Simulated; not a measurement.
# Se3Bi6O6, r2SCAN: a self-consistent calculation at fixed positions

Program: an electronic-structure code (development build), plane waves with its own PAW datasets. The cell is a slab in vacuum. It was generated, and needn't be a real material.

## Input

Lengths are in Å, energies in eV and positions fractional. Keys for the starting density, mixing and convergence are left out.

```yaml
crystal:
  lattice:
    - [3.911502, 0.0, 0.0]
    - [2.084871, 6.42222, 0.0]
    - [0.0, 0.0, 26.82901769]
  atoms:
    - { symbol: Se, position: [0.916002, 0.160354, 0.40551953] }
    - { symbol: Se, position: [0.8055, 0.352679, 0.54443172] }
    - { symbol: Se, position: [0.704825, 0.540174, 0.68317886] }
    - { symbol: Bi, position: [0.351899, 0.325168, 0.31682114] }
    - { symbol: Bi, position: [0.233057, 0.518199, 0.45493235] }
    - { symbol: Bi, position: [0.137269, 0.712307, 0.59358562] }
    - { symbol: Bi, position: [0.60336, 0.787844, 0.35855203] }
    - { symbol: Bi, position: [0.496841, 0.992458, 0.49529977] }
    - { symbol: Bi, position: [0.397214, 0.184817, 0.63265694] }
    - { symbol: O, position: [0.964817, 0.057713, 0.33733304] }
    - { symbol: O, position: [0.863764, 0.252728, 0.47648142] }
    - { symbol: O, position: [0.757018, 0.44639, 0.61471831] }
    - { symbol: O, position: [0.424517, 0.155314, 0.40774757] }
    - { symbol: O, position: [0.321799, 0.345842, 0.54467246] }
    - { symbol: O, position: [0.215576, 0.547029, 0.68247328] }
kpoints:
  mp_grid: { grid: [5, 3, 1], shift: [0.0, 0.5, 0.0] }
magnetization:
  spin_polarized: false
scf:
  occupations: { method: fermi_dirac, width: 0.0152 }
  lower_state_search: "off"
hamiltonian:
  pseudopotentials: { kind: paw }
  xc: r2scan
efield:
  axis: 3
  dipole_correction: true
  amplitude: 0.184
basis:
  ecutwfc: 500
```

## Result

- Free energy: -94292.8556 eV per cell, -6286.1904 eV per atom (its zero depends on the PAW datasets)
- Energy extrapolated to zero smearing: -94292.8550 eV per cell
- Valence electrons: 174
- k-points at the start of the run: 8
- Spin: not polarised

Electrons near each atom are the smooth valence density's integral over a sphere (radii in Å: Se 1.40, Bi 1.40, O 0.95). The spheres may overlap, only waves up to 11 Å⁻¹ are summed, and the values aren't ionic charges.

| Atom | Electrons |
|---|---|
| Se 1 | 15.63 |
| Se 2 | 15.66 |
| Se 3 | 15.31 |
| Bi 4 | 12.58 |
| Bi 5 | 12.60 |
| Bi 6 | 12.61 |
| Bi 7 | 12.58 |
| Bi 8 | 12.60 |
| Bi 9 | 12.56 |
| O 10 | 5.57 |
| O 11 | 5.73 |
| O 12 | 5.72 |
| O 13 | 5.72 |
| O 14 | 5.73 |
| O 15 | 5.68 |

Long-wave Fourier components of the smooth valence density, as its integral over the cell times exp(-iG·r), in electrons:

| h k l | d, Å | Re | Im |
|---|---|---|---|
| 0 0 1 | 26.829 | -128 | 1.30 |
| 0 0 2 | 13.415 | 33.9 | -0.63 |
| 0 0 3 | 8.943 | 30.1 | -1.34 |
| 0 0 4 | 6.707 | -28.4 | 1.75 |
| 0 1 0 | 6.422 | -21.0 | -33.2 |
| 0 1 1 | 6.246 | 0.98 | 0.87 |
| 0 1 -1 | 6.246 | 20.0 | 54.1 |
| 0 1 2 | 5.793 | 15.0 | 15.0 |
| 0 1 -2 | 5.793 | -0.55 | -45.9 |
| 0 0 5 | 5.366 | -5.21 | 0.70 |
| 0 1 3 | 5.216 | -8.23 | -6.28 |
| 0 1 -3 | 5.216 | -10.0 | 18.7 |
| 0 1 4 | 4.639 | -9.49 | -8.68 |
| 0 1 -4 | 4.639 | -2.60 | 2.74 |

This state isn't known to be the ground state.
